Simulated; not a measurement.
# Ca2Co2O6, r2SCAN: a self-consistent calculation at fixed positions

Program: an electronic-structure code (development build), plane waves with its own PAW datasets. The cell is a known structure type with other elements put in, at an estimated volume. It was generated, and needn't be a real material.

## Input

Lengths are in Å, energies in eV and positions fractional. Keys for the starting density, mixing and convergence are left out.

```yaml
crystal:
  lattice:
    - [3.10655499, 0.0, 0.0]
    - [1.55327699, -4.89467306, 0.0]
    - [0.0, 0.0, -7.22948191]
  atoms:
    - { symbol: Ca, position: [0.25035, 0.4993, 0.75] }
    - { symbol: Ca, position: [0.74965, 0.5007, 0.25] }
    - { symbol: Co, position: [0.0, 0.0, 0.0] }
    - { symbol: Co, position: [0.0, 0.0, 0.5] }
    - { symbol: O, position: [0.92505, 0.1499, 0.75] }
    - { symbol: O, position: [0.07495, 0.8501, 0.25] }
    - { symbol: O, position: [0.62719, 0.74562, 0.94964] }
    - { symbol: O, position: [0.37281, 0.25438, 0.44964] }
    - { symbol: O, position: [0.37281, 0.25438, 0.05036] }
    - { symbol: O, position: [0.62719, 0.74562, 0.55036] }
kpoints:
  mp_grid: { grid: [6, 4, 3], shift: [0.0, 0.0, 0.5] }
magnetization:
  spin_polarized: false
scf:
  occupations: { method: fermi_dirac }
  lower_state_search: "off"
hamiltonian:
  pseudopotentials: { kind: paw }
  xc: r2scan
basis:
  ecutwfc: 500
```

## Result

- Free energy: -17320.7624 eV per cell, -1732.0762 eV per atom (its zero depends on the PAW datasets)
- Energy extrapolated to zero smearing: -17320.6062 eV per cell
- Valence electrons: 90
- k-points at the start of the run: 28
- Spin: not polarised

Electrons near each atom are the smooth valence density's integral over a sphere (radii in Å: Ca 1.40, Co 1.39, O 0.95). The spheres may overlap, only waves up to 11 Å⁻¹ are summed, and the values aren't ionic charges.

| Atom | Electrons |
|---|---|
| Ca 1 | 8.62 |
| Ca 2 | 8.62 |
| Co 3 | 17.06 |
| Co 4 | 17.06 |
| O 5 | 5.64 |
| O 6 | 5.64 |
| O 7 | 5.61 |
| O 8 | 5.61 |
| O 9 | 5.61 |
| O 10 | 5.61 |

Long-wave Fourier components of the smooth valence density, as the integral over the cell of the density times exp(-iG·r), in electrons:

| h k l | d, Å | Re | Im |
|---|---|---|---|
| 0 1 0 | 4.895 | 20.0 | 0.00 |
| 0 1 1 | 4.053 | 1.99 | 0.00 |
| 0 1 -1 | 4.053 | -1.99 | 0.00 |
| 0 0 2 | 3.615 | 19.8 | 0.00 |
| 1 0 0 | 2.961 | 20.0 | 0.00 |
| 1 1 0 | 2.961 | 20.0 | 0.00 |
| 0 1 2 | 2.908 | 29.7 | 0.00 |
| 0 1 -2 | 2.908 | 29.7 | 0.00 |
| 1 0 1 | 2.740 | 2.84 | 0.00 |
| 1 0 -1 | 2.740 | -2.84 | 0.00 |
| 1 1 1 | 2.740 | -2.84 | 0.00 |
| 1 1 -1 | 2.740 | 2.84 | 0.00 |
| 0 2 0 | 2.447 | 13.8 | 0.00 |
| 0 2 1 | 2.318 | 6.97 | 0.00 |

This state isn't known to be the ground state. Spin polarisation was switched off, and a magnetic state may lie much lower.
